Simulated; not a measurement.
# Cl3CsSn, r2SCAN: a self-consistent calculation at fixed positions

Program: an electronic-structure code (development build), plane waves with its own PAW datasets. The cell is a known structure type with other elements put in, then strained and with its atoms displaced. It was generated, and needn't be a real material.

## Input

Lengths are in Å, energies in eV and positions fractional. Keys for the starting density, mixing and convergence are left out.

```yaml
crystal:
  lattice:
    - [3.763612, 2.17227, 3.24828]
    - [-3.849728, 2.14624, 3.3678]
    - [-0.065601, -4.353228, 3.33172]
  atoms:
    - { symbol: Cl, position: [0.529753, 0.029335, 0.512833] }
    - { symbol: Cl, position: [0.495643, 0.541421, 0.948709] }
    - { symbol: Cl, position: [0.962177, 0.487494, 0.516153] }
    - { symbol: Cs, position: [0.02742, 0.026873, 0.989777] }
    - { symbol: Sn, position: [0.533421, 0.595588, 0.571798] }
kpoints:
  mp_grid: { grid: [4, 3, 4], shift: [0.0, 0.0, 0.5] }
magnetization:
  spin_polarized: false
scf:
  occupations: { method: fermi_dirac, width: 0.0561 }
  lower_state_search: "off"
hamiltonian:
  pseudopotentials: { kind: paw }
  xc: r2scan
basis:
  ecutwfc: 500
```

## Result

- Free energy: -14981.3764 eV per cell, -2996.2753 eV per atom (its zero depends on the PAW datasets)
- Energy extrapolated to zero smearing: -14981.3764 eV per cell
- Valence electrons: 44
- k-points at the start of the run: 24
- Spin: not polarised

Electrons near each atom are the smooth valence density's integral over a sphere (radii in Å: Cl 1.28, Cs 1.40, Sn 1.40). The spheres may overlap, only waves up to 11 Å⁻¹ are summed, and the values aren't ionic charges.

| Atom | Electrons |
|---|---|
| Cl 1 | 6.27 |
| Cl 2 | 6.48 |
| Cl 3 | 6.28 |
| Cs 4 | 6.67 |
| Sn 5 | 12.66 |

Long-wave Fourier components of the smooth valence density, as the integral over the cell of the density times exp(-iG·r), in electrons:

| h k l | d, Å | Re | Im |
|---|---|---|---|
| 0 1 0 | 5.530 | -9.13 | 5.39 |
| 0 0 1 | 5.465 | -10.4 | 8.14 |
| 1 0 0 | 5.418 | -11.0 | 3.53 |
| 0 1 1 | 4.028 | 5.11 | -8.20 |
| 1 1 0 | 3.939 | 6.83 | -9.46 |
| 1 0 1 | 3.917 | 7.78 | -9.86 |
| 1 -1 0 | 3.805 | 8.49 | 4.32 |
| 1 0 -1 | 3.782 | 9.44 | 0.56 |
| 0 1 -1 | 3.760 | 9.79 | 1.31 |
| 1 1 1 | 3.315 | 12.1 | 6.75 |
| 1 -1 -1 | 3.157 | 8.79 | -5.40 |
| 1 -1 1 | 3.090 | 5.17 | 2.58 |
| 1 1 -1 | 3.088 | 5.04 | 0.21 |
| 0 2 0 | 2.765 | 13.9 | -10.1 |

This state isn't known to be the ground state.
